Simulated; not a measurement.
# H8K4N4, r2SCAN: a self-consistent calculation at fixed positions

Program: an electronic-structure code (development build), plane waves with its own PAW datasets. The cell is a slab in vacuum. It was generated, and needn't be a real material.

## Input

Lengths are in Å, energies in eV and positions fractional. Keys for the starting density, mixing and convergence are left out.

```yaml
crystal:
  lattice:
    - [4.579528, 0.0, 0.0]
    - [-0.628852, -6.193053, 0.0]
    - [0.0, 0.0, 25.43717922]
  atoms:
    - { symbol: H, position: [0.284986, 0.882081, 0.48497554] }
    - { symbol: H, position: [0.299987, 0.883337, 0.63713522] }
    - { symbol: H, position: [0.701465, 0.112507, 0.40944166] }
    - { symbol: H, position: [0.721106, 0.129973, 0.56017752] }
    - { symbol: H, position: [0.720769, 0.119448, 0.47197156] }
    - { symbol: H, position: [0.711575, 0.128548, 0.62293791] }
    - { symbol: H, position: [0.291629, 0.879757, 0.39753352] }
    - { symbol: H, position: [0.277567, 0.899816, 0.55187567] }
    - { symbol: K, position: [0.245287, 0.295244, 0.36445653] }
    - { symbol: K, position: [0.212859, 0.294541, 0.51665769] }
    - { symbol: K, position: [0.775335, 0.697056, 0.43729887] }
    - { symbol: K, position: [0.759622, 0.710642, 0.59124852] }
    - { symbol: "N", position: [0.277123, 0.764327, 0.36286479] }
    - { symbol: "N", position: [0.286492, 0.79248, 0.51541038] }
    - { symbol: "N", position: [0.706248, 0.225956, 0.44229605] }
    - { symbol: "N", position: [0.701183, 0.223157, 0.59288571] }
kpoints:
  mp_grid: { grid: [4, 3, 1], shift: [0.5, 0.0, 0.0] }
magnetization:
  spin_polarized: false
scf:
  occupations: { method: fermi_dirac }
hamiltonian:
  pseudopotentials: { kind: paw }
  xc: r2scan
basis:
  ecutwfc: 500
```

## Result

- Free energy: -7836.0910 eV per cell, -489.7557 eV per atom (its zero depends on the PAW datasets)
- Energy extrapolated to zero smearing: -7835.9240 eV per cell
- Valence electrons: 64
- k-points at the start of the run: 6
- Spin: not polarised

Electrons near each atom are the smooth valence density's integral over a sphere (radii in Å: H 0.66, K 1.40, N 1.02). The spheres may overlap, only waves up to 11 Å⁻¹ are summed, and the values aren't ionic charges.

| Atom | Electrons |
|---|---|
| H 1 | 1.11 |
| H 2 | 0.52 |
| H 3 | 0.86 |
| H 4 | 0.98 |
| H 5 | 0.99 |
| H 6 | 1.06 |
| H 7 | 0.81 |
| H 8 | 0.78 |
| K 9 | 7.81 |
| K 10 | 7.83 |
| K 11 | 7.84 |
| K 12 | 7.82 |
| N 13 | 4.60 |
| N 14 | 5.13 |
| N 15 | 5.13 |
| N 16 | 5.16 |

Long-wave Fourier components of the smooth valence density, as its integral over the cell times exp(-iG·r), in electrons:

| h k l | d, Å | Re | Im |
|---|---|---|---|
| 0 0 1 | 25.437 | -54.2 | -5.88 |
| 0 0 2 | 12.719 | 30.5 | 6.76 |
| 0 0 3 | 8.479 | -5.42 | -1.93 |
| 0 0 4 | 6.359 | -9.64 | -4.49 |
| 0 1 0 | 6.193 | -0.17 | 0.09 |
| 0 1 1 | 6.017 | -1.49 | 1.70 |
| 0 1 -1 | 6.017 | 1.63 | -1.84 |
| 0 1 2 | 5.568 | 2.11 | -2.40 |
| 0 1 -2 | 5.568 | -1.74 | 2.28 |
| 0 0 5 | 5.087 | 11.4 | 7.11 |
| 0 1 3 | 5.001 | -1.19 | 1.97 |
| 0 1 -3 | 5.001 | 0.26 | -0.88 |
| 1 0 0 | 4.556 | -2.59 | -0.46 |
| 1 0 1 | 4.485 | -6.86 | -1.20 |

This state isn't known to be the ground state.
